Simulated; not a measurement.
# ZrCs2Cl6, r2SCAN: a self-consistent calculation at fixed positions

Program: an electronic-structure code (development build), plane waves with its own PAW datasets. The cell matches entry 8104053 of the Crystallography Open Database, at 0.987 times its volume per atom.

## Input

Lengths are in Å, energies in eV and positions fractional. Keys for the starting density, mixing and convergence are left out.

```yaml
crystal:
  lattice:
    - [0.0, 5.19170684, 5.19170684]
    - [5.19170684, 0.0, 5.19170684]
    - [5.19170684, 5.19170684, 0.0]
  atoms:
    - { symbol: Zr, position: [0.0, 0.0, 0.0] }
    - { symbol: Cs, position: [0.25, 0.25, 0.25] }
    - { symbol: Cs, position: [0.75, 0.75, 0.75] }
    - { symbol: Cl, position: [0.765, 0.235, 0.235] }
    - { symbol: Cl, position: [0.235, 0.765, 0.235] }
    - { symbol: Cl, position: [0.235, 0.765, 0.765] }
    - { symbol: Cl, position: [0.765, 0.235, 0.765] }
    - { symbol: Cl, position: [0.235, 0.235, 0.765] }
    - { symbol: Cl, position: [0.765, 0.765, 0.235] }
kpoints:
  mp_grid: { grid: [3, 3, 3], shift: [0.0, 0.0, 0.0] }
magnetization:
  spin_polarized: false
scf:
  occupations: { method: cold, width: 0.1446 }
  lower_state_search: "off"
hamiltonian:
  pseudopotentials: { kind: paw }
  xc: r2scan
basis:
  ecutwfc: 500
```

## Result

- Free energy: -22088.8958 eV per cell, -2454.3218 eV per atom (its zero depends on the PAW datasets)
- Energy extrapolated to zero smearing: -22088.8958 eV per cell
- Valence electrons: 72
- k-points at the start of the run: 4
- Spin: not polarised

Electrons near each atom are the smooth valence density's integral over a sphere (radii in Å: Zr 1.40, Cs 1.40, Cl 1.28). The spheres may overlap, only waves up to 11 Å⁻¹ are summed, and the values aren't ionic charges.

| Atom | Electrons |
|---|---|
| Zr 1 | 10.03 |
| Cs 2 | 6.68 |
| Cs 3 | 6.68 |
| Cl 4 | 6.27 |
| Cl 5 | 6.27 |
| Cl 6 | 6.27 |
| Cl 7 | 6.27 |
| Cl 8 | 6.27 |
| Cl 9 | 6.27 |

Long-wave Fourier components of the smooth valence density, as its integral over the cell times exp(-iG·r), in electrons:

| h k l | d, Å | Re | Im |
|---|---|---|---|
| 0 0 1 | 5.995 | 12.9 | 0.00 |
| 0 1 0 | 5.995 | 12.9 | 0.00 |
| 1 0 0 | 5.995 | 12.9 | 0.00 |
| 1 1 1 | 5.995 | 12.9 | 0.00 |
| 0 1 1 | 5.192 | 8.50 | 0.00 |
| 1 0 1 | 5.192 | 8.50 | 0.00 |
| 1 1 0 | 5.192 | 8.50 | 0.00 |
| 0 1 -1 | 3.671 | 6.77 | 0.00 |
| 1 0 -1 | 3.671 | 6.77 | 0.00 |
| 1 1 2 | 3.671 | 6.77 | 0.00 |
| 1 -1 0 | 3.671 | 6.77 | 0.00 |
| 1 2 1 | 3.671 | 6.77 | 0.00 |
| 2 1 1 | 3.671 | 6.77 | 0.00 |
| 0 1 2 | 3.131 | 5.33 | 0.00 |

This state isn't known to be the ground state.
